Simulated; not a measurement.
# Ni6Zn2Si4, a composed functional: a self-consistent calculation at fixed positions

Program: an electronic-structure code (development build), plane waves with its own PAW datasets. The cell is a known structure type with other elements put in, then strained and with its atoms displaced. It was generated, and needn't be a real material.

## Input

Lengths are in Å, energies in eV and positions fractional. Keys for the starting density, mixing and convergence are left out.

```yaml
crystal:
  lattice:
    - [0.089818, 3.082241, 0.059955]
    - [5.320688, -1.393446, 0.005534]
    - [1.770297, -0.121202, -9.111611]
  atoms:
    - { symbol: Ni, position: [0.220903, 0.436111, 0.74344] }
    - { symbol: Ni, position: [0.768365, 0.566643, 0.255503] }
    - { symbol: Ni, position: [0.504595, 0.981127, 0.704868] }
    - { symbol: Ni, position: [0.516862, 0.998786, 0.291928] }
    - { symbol: Ni, position: [0.626843, 0.273827, 0.007253] }
    - { symbol: Ni, position: [0.350354, 0.730654, 0.998659] }
    - { symbol: Zn, position: [0.1678, 0.291293, 0.466908] }
    - { symbol: Zn, position: [0.838489, 0.72822, 0.520425] }
    - { symbol: Si, position: [0.122674, 0.311921, 0.165724] }
    - { symbol: Si, position: [0.852893, 0.675122, 0.816083] }
    - { symbol: Si, position: [0.971787, 0.033332, 0.886047] }
    - { symbol: Si, position: [0.026575, 0.991917, 0.101553] }
kpoints:
  mp_grid: { grid: [6, 4, 2], shift: [0.0, 0.0, 0.5] }
magnetization:
  spin_polarized: false
scf:
  occupations: { method: fermi_dirac, width: 0.0194 }
  lower_state_search: "off"
hamiltonian:
  pseudopotentials: { kind: paw }
  xc: { exchange: r2scan, correlation: pbesol }
basis:
  ecutwfc: 500
```

## Result

- Free energy: -44321.6117 eV per cell, -3693.4676 eV per atom (its zero depends on the PAW datasets)
- Energy extrapolated to zero smearing: -44321.6082 eV per cell
- Valence electrons: 148
- k-points at the start of the run: 24
- Spin: not polarised

Electrons near each atom are the smooth valence density's integral over a sphere (radii in Å: Ni 1.38, Zn 1.40, Si 1.40). The spheres may overlap, only waves up to 11 Å⁻¹ are summed, and the values aren't ionic charges.

| Atom | Electrons |
|---|---|
| Ni 1 | 17.91 |
| Ni 2 | 17.74 |
| Ni 3 | 17.84 |
| Ni 4 | 17.78 |
| Ni 5 | 18.54 |
| Ni 6 | 18.19 |
| Zn 7 | 11.05 |
| Zn 8 | 11.09 |
| Si 9 | 4.58 |
| Si 10 | 4.35 |
| Si 11 | 4.59 |
| Si 12 | 4.94 |

Long-wave Fourier components of the smooth valence density, as its integral over the cell times exp(-iG·r), in electrons:

| h k l | d, Å | Re | Im |
|---|---|---|---|
| 0 0 1 | 9.118 | 10.1 | -1.26 |
| 0 1 0 | 5.266 | -2.88 | 2.11 |
| 0 1 1 | 4.978 | -1.71 | -1.37 |
| 0 0 2 | 4.559 | -9.77 | -0.66 |
| 0 1 -1 | 4.232 | -8.65 | -1.36 |
| 0 1 2 | 3.815 | -1.68 | -2.09 |
| 0 1 -2 | 3.168 | -6.36 | -0.50 |
| 0 0 3 | 3.039 | 32.5 | -3.27 |
| 1 0 0 | 3.005 | -28.4 | 0.69 |
| 1 -1 0 | 2.905 | -22.6 | 3.03 |
| 0 1 3 | 2.873 | -3.25 | 2.23 |
| 1 0 1 | 2.868 | 7.76 | -0.69 |
| 1 0 -1 | 2.840 | -40.1 | -2.58 |
| 1 -1 -1 | 2.840 | 2.61 | -1.77 |

This state isn't known to be the ground state.
